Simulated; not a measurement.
# Ag4Ge2S6, r2SCAN: a self-consistent calculation at fixed positions

Program: an electronic-structure code (development build), plane waves with its own PAW datasets. The cell is a crystal's, with a point defect. It was generated, and needn't be a real material. It carries a charge of -2 e.

## Input

Lengths are in Å, energies in eV and positions fractional. Keys for the starting density, mixing and convergence are left out.

```yaml
crystal:
  lattice:
    - [5.919545, 3.543691, 0.023905]
    - [5.92231, -3.548297, -0.001366]
    - [-0.012126, -0.022647, -6.304084]
  atoms:
    - { symbol: Ag, position: [0.967916, 0.299181, 0.011526] }
    - { symbol: Ag, position: [0.996733, 0.687978, 0.547342] }
    - { symbol: Ag, position: [0.64404, 0.036753, 0.998002] }
    - { symbol: Ge, position: [0.320653, 0.97885, 0.532681] }
    - { symbol: S, position: [0.345734, 0.668424, 0.68778] }
    - { symbol: S, position: [0.672299, 0.345361, 0.216613] }
    - { symbol: S, position: [0.961187, 0.33802, 0.568106] }
    - { symbol: S, position: [0.047274, 0.661295, 0.088586] }
    - { symbol: S, position: [0.683128, 0.024052, 0.605037] }
    - { symbol: S, position: [0.332194, 0.954831, 0.110093] }
    - { symbol: Ag, position: [0.392952, 0.607794, 0.028338] }
    - { symbol: Ge, position: [0.614922, 0.411189, 0.547399] }
kpoints:
  mp_grid: { grid: [3, 3, 3], shift: [0.5, 0.5, 0.5] }
magnetization:
  spin_polarized: false
scf:
  occupations: { method: fermi_dirac }
  lower_state_search: "off"
hamiltonian:
  pseudopotentials: { kind: paw }
  xc: r2scan
total_charge: -2
basis:
  ecutwfc: 500
```

## Result

- Free energy: -44437.7954 eV per cell, -3703.1496 eV per atom (its zero depends on the PAW datasets)
- Energy extrapolated to zero smearing: -44437.7625 eV per cell
- Valence electrons: 142
- k-points at the start of the run: 14
- Spin: not polarised

Electrons near each atom are the smooth valence density's integral over a sphere (radii in Å: Ag 1.40, Ge 1.40, S 1.32). The spheres may overlap, only waves up to 11 Å⁻¹ are summed, and the values aren't ionic charges.

| Atom | Electrons |
|---|---|
| Ag 1 | 18.11 |
| Ag 2 | 18.16 |
| Ag 3 | 18.08 |
| Ge 4 | 12.79 |
| S 5 | 5.89 |
| S 6 | 5.81 |
| S 7 | 5.48 |
| S 8 | 5.42 |
| S 9 | 5.45 |
| S 10 | 5.46 |
| Ag 11 | 18.79 |
| Ge 12 | 13.60 |

Long-wave Fourier components of the smooth valence density, as the integral over the cell of the density times exp(-iG·r), in electrons:

| h k l | d, Å | Re | Im |
|---|---|---|---|
| 0 0 1 | 6.304 | 9.47 | 5.96 |
| 0 1 0 | 6.086 | -7.26 | 2.22 |
| 1 0 0 | 6.082 | -4.67 | 3.82 |
| 1 1 0 | 5.921 | 14.0 | -0.66 |
| 1 0 -1 | 4.395 | -7.31 | 1.13 |
| 0 1 1 | 4.388 | -1.68 | -11.4 |
| 0 1 -1 | 4.370 | 6.64 | -13.6 |
| 1 0 1 | 4.359 | -9.02 | 4.19 |
| 1 1 -1 | 4.324 | 9.20 | 0.50 |
| 1 1 1 | 4.308 | 1.15 | -3.94 |
| 1 -1 0 | 3.546 | -34.8 | 3.42 |
| 1 2 0 | 3.450 | -55.3 | 4.35 |
| 2 1 0 | 3.448 | -43.8 | -6.27 |
| 0 0 2 | 3.152 | 65.9 | -36.4 |

This state isn't known to be the ground state.
